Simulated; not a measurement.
# Zn2Si2Er, revPBE: a self-consistent calculation at fixed positions

Program: an electronic-structure code (development build), plane waves with its own PAW datasets. The cell is a known structure type with other elements put in, then strained and with its atoms displaced. It was generated, and needn't be a real material.

## Input

Lengths are in Å, energies in eV and positions fractional. Keys for the starting density, mixing and convergence are left out.

```yaml
crystal:
  lattice:
    - [-0.013076, 4.251584, 0.031379]
    - [4.202536, -0.013076, 0.013055]
    - [2.079028, 2.081511, -5.03978]
  atoms:
    - { symbol: Zn, position: [0.815913, 0.176319, 0.498027] }
    - { symbol: Zn, position: [0.278241, 0.731125, 0.535319] }
    - { symbol: Si, position: [0.358205, 0.373778, 0.254927] }
    - { symbol: Si, position: [0.606811, 0.54911, 0.78138] }
    - { symbol: Er, position: [0.023876, 0.959852, 0.990883] }
kpoints:
  mp_grid: { grid: [5, 5, 4], shift: [0.5, 0.0, 0.5] }
magnetization:
  spin_polarized: false
scf:
  occupations: { method: fermi_dirac }
  lower_state_search: "off"
hamiltonian:
  pseudopotentials: { kind: paw }
  xc: revpbe
basis:
  ecutwfc: 420
```

## Result

- Free energy: -20017.4641 eV per cell, -4003.4928 eV per atom (its zero depends on the PAW datasets)
- Energy extrapolated to zero smearing: -20017.1958 eV per cell
- Valence electrons: 54
- k-points at the start of the run: 50
- Spin: not polarised

Electrons near each atom are the smooth valence density's integral over a sphere (radii in Å: Zn 1.40, Si 1.40, Er 1.40). The spheres may overlap, only waves up to 11 Å⁻¹ are summed, and the values aren't ionic charges.

| Atom | Electrons |
|---|---|
| Zn 1 | 11.55 |
| Zn 2 | 11.54 |
| Si 3 | 3.52 |
| Si 4 | 3.50 |
| Er 5 | 19.99 |

Long-wave Fourier components of the smooth valence density, as its integral over the cell times exp(-iG·r), in electrons:

| h k l | d, Å | Re | Im |
|---|---|---|---|
| 0 0 1 | 5.061 | -1.58 | 3.18 |
| 1 0 0 | 3.941 | 16.1 | -3.52 |
| 1 0 1 | 3.899 | 13.8 | -1.54 |
| 0 1 0 | 3.890 | 16.2 | 4.34 |
| 0 1 1 | 3.873 | 8.37 | 3.83 |
| 1 -1 0 | 2.998 | 1.97 | 3.03 |
| 1 1 1 | 2.979 | -0.19 | 4.65 |
| 1 0 -1 | 2.662 | 10.5 | -1.83 |
| 0 1 -1 | 2.639 | 12.9 | 2.46 |
| 1 0 2 | 2.624 | 12.5 | 0.33 |
| 0 1 2 | 2.623 | 19.6 | 5.27 |
| 1 -1 -1 | 2.586 | 24.1 | -12.4 |
| 1 1 0 | 2.584 | 28.7 | 1.34 |
| 1 -1 1 | 2.573 | 24.3 | -14.1 |

This state isn't known to be the ground state.
